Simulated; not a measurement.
# O6CoReSr2, PBE: a self-consistent calculation at fixed positions

Program: an electronic-structure code (development build), plane waves with its own PAW datasets. The cell matches entry 4031263 of the Crystallography Open Database, at 1.014 times its volume per atom.

## Input

Lengths are in Å, energies in eV and positions fractional. Keys for the starting density, mixing and convergence are left out.

```yaml
crystal:
  lattice:
    - [0.0, 5.589231, 0.0]
    - [5.589231, 0.0, 0.0]
    - [2.794615, 2.794615, -3.994475]
  atoms:
    - { symbol: O, position: [0.2282, 0.2897, 0.0] }
    - { symbol: O, position: [0.2897, 0.7718, 0.0] }
    - { symbol: O, position: [0.7718, 0.7103, 0.0] }
    - { symbol: O, position: [0.7103, 0.2282, 0.0] }
    - { symbol: Co, position: [0.0, 0.0, 0.0] }
    - { symbol: Re, position: [0.5, 0.5, 0.0] }
    - { symbol: Sr, position: [0.75, 0.25, 0.5] }
    - { symbol: Sr, position: [0.25, 0.75, 0.5] }
    - { symbol: O, position: [0.2575, 0.2575, 0.485] }
    - { symbol: O, position: [0.7425, 0.7425, 0.515] }
kpoints:
  mp_grid: { grid: [4, 4, 5], shift: [0.0, 0.0, 0.5] }
magnetization:
  spin_polarized: false
scf:
  occupations: { method: fermi_dirac }
  lower_state_search: "off"
hamiltonian:
  pseudopotentials: { kind: paw }
  xc: pbe
basis:
  ecutwfc: 420
```

## Result

- Free energy: -26492.3987 eV per cell, -2649.2399 eV per atom (its zero depends on the PAW datasets)
- Energy extrapolated to zero smearing: -26492.2813 eV per cell
- Valence electrons: 88
- k-points at the start of the run: 42
- Spin: not polarised

Electrons near each atom are the smooth valence density's integral over a sphere (radii in Å: O 0.95, Co 1.39, Re 1.40, Sr 1.40). The spheres may overlap, only waves up to 11 Å⁻¹ are summed, and the values aren't ionic charges.

| Atom | Electrons |
|---|---|
| O 1 | 5.72 |
| O 2 | 5.72 |
| O 3 | 5.72 |
| O 4 | 5.72 |
| Co 5 | 16.76 |
| Re 6 | 14.65 |
| Sr 7 | 8.03 |
| Sr 8 | 8.03 |
| O 9 | 5.71 |
| O 10 | 5.71 |

Long-wave Fourier components of the smooth valence density, as its integral over the cell times exp(-iG·r), in electrons:

| h k l | d, Å | Re | Im |
|---|---|---|---|
| 0 1 0 | 4.580 | 1.90 | 0.00 |
| 1 0 0 | 4.580 | 1.90 | 0.00 |
| 0 1 1 | 4.580 | 1.90 | 0.00 |
| 1 0 1 | 4.580 | 1.90 | 0.00 |
| 0 0 1 | 3.994 | 22.3 | 0.00 |
| 1 1 1 | 3.952 | 21.5 | 0.00 |
| 1 -1 0 | 3.952 | 21.5 | 0.00 |
| 1 1 0 | 2.809 | 18.9 | 0.00 |
| 1 1 2 | 2.809 | 18.9 | 0.00 |
| 1 -1 -1 | 2.809 | 18.9 | 0.00 |
| 1 -1 1 | 2.809 | 18.9 | 0.00 |
| 0 2 1 | 2.795 | 20.8 | 0.00 |
| 2 0 1 | 2.795 | 20.8 | 0.00 |
| 0 1 2 | 2.404 | 5.13 | 0.00 |

This state isn't known to be the ground state.
